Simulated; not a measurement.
# Ga2Eu2, a composed functional: a self-consistent calculation at fixed positions

Program: an electronic-structure code (development build), plane waves with its own PAW datasets. The cell is a known structure type with other elements put in, at an estimated volume. It was generated, and needn't be a real material.

## Input

Lengths are in Å, energies in eV and positions fractional. Keys for the starting density, mixing and convergence are left out.

```yaml
crystal:
  lattice:
    - [0.0, 3.76372337, 3.76372337]
    - [3.76372337, 0.0, 3.76372337]
    - [3.76372337, 3.76372337, 0.0]
  atoms:
    - { symbol: Ga, position: [0.0, 0.0, 0.0] }
    - { symbol: Ga, position: [0.25, 0.25, 0.25] }
    - { symbol: Eu, position: [0.5, 0.5, 0.5] }
    - { symbol: Eu, position: [0.75, 0.75, 0.75] }
kpoints:
  mp_grid: { grid: [4, 4, 4], shift: [0.0, 0.0, 0.0] }
magnetization:
  spin_polarized: false
scf:
  occupations: { method: gaussian, width: 0.0165 }
  lower_state_search: "off"
hamiltonian:
  pseudopotentials: { kind: paw }
  xc:
    exchange: { pbe: { weight: 1.0, kappa: 0.458, mu: 0.1487 } }
    correlation: pbesol
basis:
  ecutwfc: 420
```

## Result

- Free energy: -24865.9696 eV per cell, -6216.4924 eV per atom (its zero depends on the PAW datasets)
- Energy extrapolated to zero smearing: -24865.9656 eV per cell
- Valence electrons: 60
- k-points at the start of the run: 8
- Spin: not polarised

Electrons near each atom are the smooth valence density's integral over a sphere (radii in Å: Ga 1.40, Eu 1.40). The spheres may overlap, only waves up to 11 Å⁻¹ are summed, and the values aren't ionic charges.

| Atom | Electrons |
|---|---|
| Ga 1 | 11.79 |
| Ga 2 | 11.79 |
| Eu 3 | 14.83 |
| Eu 4 | 14.83 |

Long-wave Fourier components of the smooth valence density, as its integral over the cell times exp(-iG·r), in electrons:

| h k l | d, Å | Re | Im |
|---|---|---|---|
| 0 0 1 | 4.346 | -1.75 | 1.75 |
| 0 1 0 | 4.346 | -1.75 | 1.75 |
| 1 0 0 | 4.346 | -1.75 | 1.75 |
| 1 1 1 | 4.346 | -1.75 | -1.75 |
| 0 1 -1 | 2.661 | 34.0 | 0.00 |
| 1 0 -1 | 2.661 | 34.0 | 0.00 |
| 1 1 2 | 2.661 | 34.0 | 0.00 |
| 1 2 1 | 2.661 | 34.0 | 0.00 |
| 1 -1 0 | 2.661 | 34.0 | 0.00 |
| 2 1 1 | 2.661 | 34.0 | 0.00 |
| 0 1 2 | 2.270 | 0.43 | 0.43 |
| 0 2 1 | 2.270 | 0.43 | 0.43 |
| 1 0 2 | 2.270 | 0.43 | 0.43 |
| 1 1 -1 | 2.270 | 0.43 | -0.43 |

This state isn't known to be the ground state.
